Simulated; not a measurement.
# O4Tb2Li2, PBE: a self-consistent calculation at fixed positions

Program: an electronic-structure code (development build), plane waves with its own PAW datasets. The cell is a known structure type with other elements put in, at an estimated volume. It was generated, and needn't be a real material. It carries a charge of -1 e.

## Input

Lengths are in Å, energies in eV and positions fractional. Keys for the starting density, mixing and convergence are left out.

```yaml
crystal:
  lattice:
    - [0.0, 4.37763114, 0.0]
    - [4.37763114, 0.0, 0.0]
    - [2.18881607, 2.18881607, -4.94011022]
  atoms:
    - { symbol: O, position: [0.219, 0.219, 0.562] }
    - { symbol: O, position: [0.969, 0.469, 0.062] }
    - { symbol: O, position: [0.531, 0.031, 0.938] }
    - { symbol: O, position: [0.781, 0.781, 0.438] }
    - { symbol: Tb, position: [0.0, 0.0, 0.0] }
    - { symbol: Tb, position: [0.75, 0.25, 0.5] }
    - { symbol: Li, position: [0.5, 0.5, 0.0] }
    - { symbol: Li, position: [0.25, 0.75, 0.5] }
kpoints:
  mp_grid: { grid: [5, 5, 4], shift: [0.5, 0.5, 0.0] }
magnetization:
  spin_polarized: true
scf:
  occupations: { method: fermi_dirac }
hamiltonian:
  pseudopotentials: { kind: paw }
  xc: pbe
total_charge: -1
basis:
  ecutwfc: 420
```

## Result

- Free energy: -22564.9595 eV per cell, -2820.6199 eV per atom (its zero depends on the PAW datasets)
- Energy extrapolated to zero smearing: -22564.8385 eV per cell
- Valence electrons: 69
- k-points at the start of the run: 33
- Spin: collinear
- Total spin moment of the cell: about 11.1 μB

Electrons near each atom are the smooth valence density's integral over a sphere (radii in Å: O 0.95, Tb 1.40, Li 1.40). The spheres may overlap, only waves up to 11 Å⁻¹ are summed, and the values aren't ionic charges. The spin moments are the program's own, from other spheres that don't overlap.

| Atom | Electrons | Spin moment, μB |
|---|---|---|
| O 1 | 5.79 | 0.01 |
| O 2 | 5.79 | 0.01 |
| O 3 | 5.79 | 0.01 |
| O 4 | 5.79 | 0.01 |
| Tb 5 | 17.49 | 5.47 |
| Tb 6 | 17.49 | 5.47 |
| Li 7 | 2.95 | -0.01 |
| Li 8 | 2.95 | -0.01 |

Long-wave Fourier components of the smooth valence density, as the integral over the cell of the density times exp(-iG·r), in electrons:

| h k l | d, Å | Re | Im |
|---|---|---|---|
| 0 1 0 | 4.002 | 13.9 | -13.9 |
| 1 0 0 | 4.002 | 13.9 | 13.9 |
| 0 1 1 | 4.002 | 13.9 | 13.9 |
| 1 0 1 | 4.002 | 13.9 | -13.9 |
| 0 1 -1 | 2.632 | 4.17 | 4.17 |
| 1 0 -1 | 2.632 | 4.17 | -4.17 |
| 0 1 2 | 2.632 | 4.17 | -4.17 |
| 1 0 2 | 2.632 | 4.17 | 4.17 |
| 1 1 2 | 2.623 | 9.03 | 0.00 |
| 1 1 0 | 2.623 | 9.03 | 0.00 |
| 1 -1 1 | 2.623 | 9.03 | 0.00 |
| 1 -1 -1 | 2.623 | 9.03 | 0.00 |
| 0 0 2 | 2.470 | 34.2 | 0.00 |
| 0 2 1 | 2.189 | 34.2 | 0.00 |

This state isn't known to be the ground state. An open f shell has many self-consistent states, and a run often ends in a higher one.
